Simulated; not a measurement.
# HgCd4SnRb2, r2SCAN with spin-orbit coupling: a self-consistent calculation at fixed positions

Program: an electronic-structure code (development build), plane waves with its own PAW datasets. The cell is a known structure type with other elements put in, at an estimated volume. It was generated, and needn't be a real material.

## Input

Lengths are in Å, energies in eV and positions fractional. Keys for the starting density, mixing and convergence are left out.

```yaml
crystal:
  lattice:
    - [-4.231376, 4.231376, 3.549316]
    - [4.231376, -4.231376, 3.549316]
    - [4.231376, 4.231376, -3.549316]
  atoms:
    - { symbol: Hg, position: [0.0, 0.0, 0.0] }
    - { symbol: Cd, position: [0.4297, 0.4297, 0.3422] }
    - { symbol: Cd, position: [0.5703, 0.9125, 0.0] }
    - { symbol: Cd, position: [0.0875, 0.0875, 0.6578] }
    - { symbol: Cd, position: [0.9125, 0.5703, 0.0] }
    - { symbol: Sn, position: [0.5, 0.5, 0.0] }
    - { symbol: Rb, position: [0.0, 0.5, 0.5] }
    - { symbol: Rb, position: [0.5, 0.0, 0.5] }
kpoints:
  mp_grid: { grid: [4, 4, 3], shift: [0.0, 0.0, 0.0] }
magnetization:
  noncollinear: true
  spin_orbit: true
scf:
  occupations: { method: fermi_dirac, width: 0.0426 }
hamiltonian:
  pseudopotentials: { kind: paw_fr }
  xc: r2scan
basis:
  ecutwfc: 500
```

## Result

- Free energy: -59417.4196 eV per cell, -7427.1774 eV per atom (its zero depends on the PAW datasets)
- Energy extrapolated to zero smearing: -59417.4091 eV per cell
- Valence electrons: 132
- k-points at the start of the run: 17
- Spin: spinor wavefunctions, with every site's spin moment under 0.01 μB

Electrons near each atom are the smooth valence density's integral over a sphere (radii in Å: Hg 1.40, Cd 1.40, Sn 1.40, Rb 1.40). The spheres may overlap, only waves up to 11 Å⁻¹ are summed, and the values aren't ionic charges.

| Atom | Electrons |
|---|---|
| Hg 1 | 18.69 |
| Cd 2 | 18.77 |
| Cd 3 | 18.78 |
| Cd 4 | 18.78 |
| Cd 5 | 18.78 |
| Sn 6 | 12.38 |
| Rb 7 | 7.49 |
| Rb 8 | 7.49 |

Long-wave Fourier components of the smooth valence density, as its integral over the cell times exp(-iG·r), in electrons:

| h k l | d, Å | Re | Im |
|---|---|---|---|
| 0 0 1 | 5.984 | 31.8 | -0.01 |
| 1 -1 0 | 5.984 | 31.7 | 0.00 |
| 0 1 0 | 5.439 | 3.78 | 0.01 |
| 0 1 -1 | 5.439 | 3.75 | -0.01 |
| 1 0 0 | 5.439 | 3.78 | 0.01 |
| 1 0 -1 | 5.439 | 3.75 | -0.01 |
| 1 -1 1 | 4.231 | 1.98 | -0.01 |
| 1 -1 -1 | 4.231 | 1.98 | 0.01 |
| 1 1 -1 | 3.549 | -25.4 | 0.05 |
| 0 1 1 | 3.340 | 5.50 | 42.2 |
| 0 1 -2 | 3.340 | 5.52 | 42.2 |
| 1 0 1 | 3.340 | 5.50 | 42.2 |
| 1 0 -2 | 3.340 | 5.52 | 42.2 |
| 1 -2 0 | 3.340 | 5.53 | 42.2 |

This state isn't known to be the ground state.
